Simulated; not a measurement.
# Na4Cl8Co2, a composed functional: a self-consistent calculation at fixed positions

Program: an electronic-structure code (development build), plane waves with its own PAW datasets. The cell is a known structure type with other elements put in, at an estimated volume. It was generated, and needn't be a real material.

## Input

Lengths are in Å, energies in eV and positions fractional. Keys for the starting density, mixing and convergence are left out.

```yaml
crystal:
  lattice:
    - [3.99272286, 0.0, 0.0]
    - [0.0, 11.74351268, 0.0]
    - [-0.30337231, 0.0, 7.04718179]
  atoms:
    - { symbol: Na, position: [0.5153, 0.179, 0.4035] }
    - { symbol: Na, position: [0.4847, 0.679, 0.0965] }
    - { symbol: Na, position: [0.4847, 0.821, 0.5965] }
    - { symbol: Na, position: [0.5153, 0.321, 0.9035] }
    - { symbol: Cl, position: [0.0064, 0.1963, 0.121] }
    - { symbol: Cl, position: [0.9936, 0.6963, 0.379] }
    - { symbol: Cl, position: [0.9936, 0.8037, 0.879] }
    - { symbol: Cl, position: [0.0064, 0.3037, 0.621] }
    - { symbol: Co, position: [0.0, 0.0, 0.0] }
    - { symbol: Co, position: [0.0, 0.5, 0.5] }
    - { symbol: Cl, position: [0.4433, 0.9528, 0.2479] }
    - { symbol: Cl, position: [0.5567, 0.4528, 0.2521] }
    - { symbol: Cl, position: [0.5567, 0.0472, 0.7521] }
    - { symbol: Cl, position: [0.4433, 0.5472, 0.7479] }
kpoints:
  mp_grid: { grid: [5, 2, 3], shift: [0.0, 0.5, 0.0] }
magnetization:
  spin_polarized: false
scf:
  occupations: { method: fermi_dirac }
  lower_state_search: "off"
hamiltonian:
  pseudopotentials: { kind: paw }
  xc: { exchange: { pbe: 0.56, slater: 0.44 }, correlation: pbesol }
basis:
  ecutwfc: 420
```

## Result

- Free energy: -24562.7553 eV per cell, -1754.4825 eV per atom (its zero depends on the PAW datasets)
- Energy extrapolated to zero smearing: -24562.5054 eV per cell
- Valence electrons: 126
- k-points at the start of the run: 8
- Spin: not polarised

Electrons near each atom are the smooth valence density's integral over a sphere (radii in Å: Na 1.40, Cl 1.28, Co 1.39). The spheres may overlap, only waves up to 11 Å⁻¹ are summed, and the values aren't ionic charges.

| Atom | Electrons |
|---|---|
| Na 1 | 8.22 |
| Na 2 | 8.22 |
| Na 3 | 8.22 |
| Na 4 | 8.22 |
| Cl 5 | 6.17 |
| Cl 6 | 6.17 |
| Cl 7 | 6.17 |
| Cl 8 | 6.17 |
| Co 9 | 16.00 |
| Co 10 | 16.00 |
| Cl 11 | 6.12 |
| Cl 12 | 6.12 |
| Cl 13 | 6.12 |
| Cl 14 | 6.12 |

Long-wave Fourier components of the smooth valence density, as its integral over the cell times exp(-iG·r), in electrons:

| h k l | d, Å | Re | Im |
|---|---|---|---|
| 0 1 1 | 6.043 | 25.6 | 0.00 |
| 0 1 -1 | 6.043 | 25.6 | 0.00 |
| 0 2 0 | 5.872 | 11.8 | 0.00 |
| 0 2 1 | 4.511 | -10.8 | 0.00 |
| 0 2 -1 | 4.511 | 10.8 | 0.00 |
| 1 0 0 | 3.989 | 0.04 | 0.00 |
| 1 1 0 | 3.777 | 3.69 | 0.00 |
| 1 -1 0 | 3.777 | -3.69 | 0.00 |
| 0 0 2 | 3.524 | 20.3 | 0.00 |
| 0 3 1 | 3.422 | 38.6 | 0.00 |
| 0 3 -1 | 3.422 | 38.6 | 0.00 |
| 1 1 -1 | 3.387 | 44.8 | 0.00 |
| 1 -1 -1 | 3.387 | 44.8 | 0.00 |
| 0 1 2 | 3.375 | 8.25 | 0.00 |

This state isn't known to be the ground state.
